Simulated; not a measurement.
# GdO6C3H3, PBE: a self-consistent calculation at fixed positions

Program: an electronic-structure code (development build), plane waves with its own PAW datasets. The cell is a known structure type with other elements put in, at an estimated volume. It was generated, and needn't be a real material.

## Input

Lengths are in Å, energies in eV and positions fractional. Keys for the starting density, mixing and convergence are left out.

```yaml
crystal:
  lattice:
    - [5.249609, 3.030866, 1.342909]
    - [-5.249609, 3.030866, 1.342909]
    - [0.0, -6.061722, 1.342909]
  atoms:
    - { symbol: Gd, position: [0.4832, 0.4833, 0.4832] }
    - { symbol: O, position: [0.3673, 0.3673, 0.7706] }
    - { symbol: O, position: [0.7706, 0.3673, 0.3673] }
    - { symbol: O, position: [0.3673, 0.7706, 0.3673] }
    - { symbol: O, position: [0.0705, 0.0705, 0.8155] }
    - { symbol: O, position: [0.8155, 0.0705, 0.0705] }
    - { symbol: O, position: [0.0705, 0.8155, 0.0705] }
    - { symbol: C, position: [0.097, 0.0969, 0.6381] }
    - { symbol: C, position: [0.6381, 0.097, 0.0969] }
    - { symbol: C, position: [0.0969, 0.6381, 0.097] }
    - { symbol: H, position: [0.869762, 0.869892, 0.352043] }
    - { symbol: H, position: [0.352043, 0.869763, 0.869892] }
    - { symbol: H, position: [0.869892, 0.352043, 0.869763] }
kpoints:
  mp_grid: { grid: [5, 5, 5], shift: [0.0, 0.0, 0.0] }
magnetization:
  spin_polarized: false
scf:
  occupations: { method: fermi_dirac }
  lower_state_search: "off"
hamiltonian:
  pseudopotentials: { kind: paw }
  xc: pbe
basis:
  ecutwfc: 420
```

## Result

- Free energy: -13532.8142 eV per cell, -1040.9857 eV per atom (its zero depends on the PAW datasets)
- Energy extrapolated to zero smearing: -13532.4148 eV per cell
- Valence electrons: 69
- k-points at the start of the run: 63
- Spin: not polarised

Electrons near each atom are the smooth valence density's integral over a sphere (radii in Å: Gd 1.40, O 0.95, C 1.06, H 0.66). The spheres may overlap, only waves up to 11 Å⁻¹ are summed, and the values aren't ionic charges.

| Atom | Electrons |
|---|---|
| Gd 1 | 15.62 |
| O 2 | 6.00 |
| O 3 | 6.00 |
| O 4 | 6.00 |
| O 5 | 6.00 |
| O 6 | 6.00 |
| O 7 | 6.00 |
| C 8 | 5.80 |
| C 9 | 5.80 |
| C 10 | 5.80 |
| H 11 | 0.93 |
| H 12 | 0.93 |
| H 13 | 0.93 |

Long-wave Fourier components of the smooth valence density, as its integral over the cell times exp(-iG·r), in electrons:

| h k l | d, Å | Re | Im |
|---|---|---|---|
| 1 -1 0 | 5.250 | 12.3 | 0.01 |
| 0 1 -1 | 5.250 | 12.3 | -0.01 |
| 1 0 -1 | 5.250 | 12.3 | 0.00 |
| 0 1 0 | 3.683 | -4.04 | -3.85 |
| 1 0 0 | 3.683 | -4.04 | -3.86 |
| 0 0 1 | 3.683 | -4.04 | -3.86 |
| 1 -2 1 | 3.031 | -3.07 | 1.65 |
| 2 -1 -1 | 3.031 | -3.07 | -1.63 |
| 1 1 -2 | 3.031 | -3.07 | 1.63 |
| 1 1 -1 | 3.015 | -9.51 | 15.3 |
| 1 -1 1 | 3.015 | -9.51 | 15.3 |
| 1 -1 -1 | 3.015 | -9.51 | -15.3 |
| 2 -2 0 | 2.625 | 18.9 | 0.01 |
| 0 2 -2 | 2.625 | 18.9 | -0.01 |

This state isn't known to be the ground state.
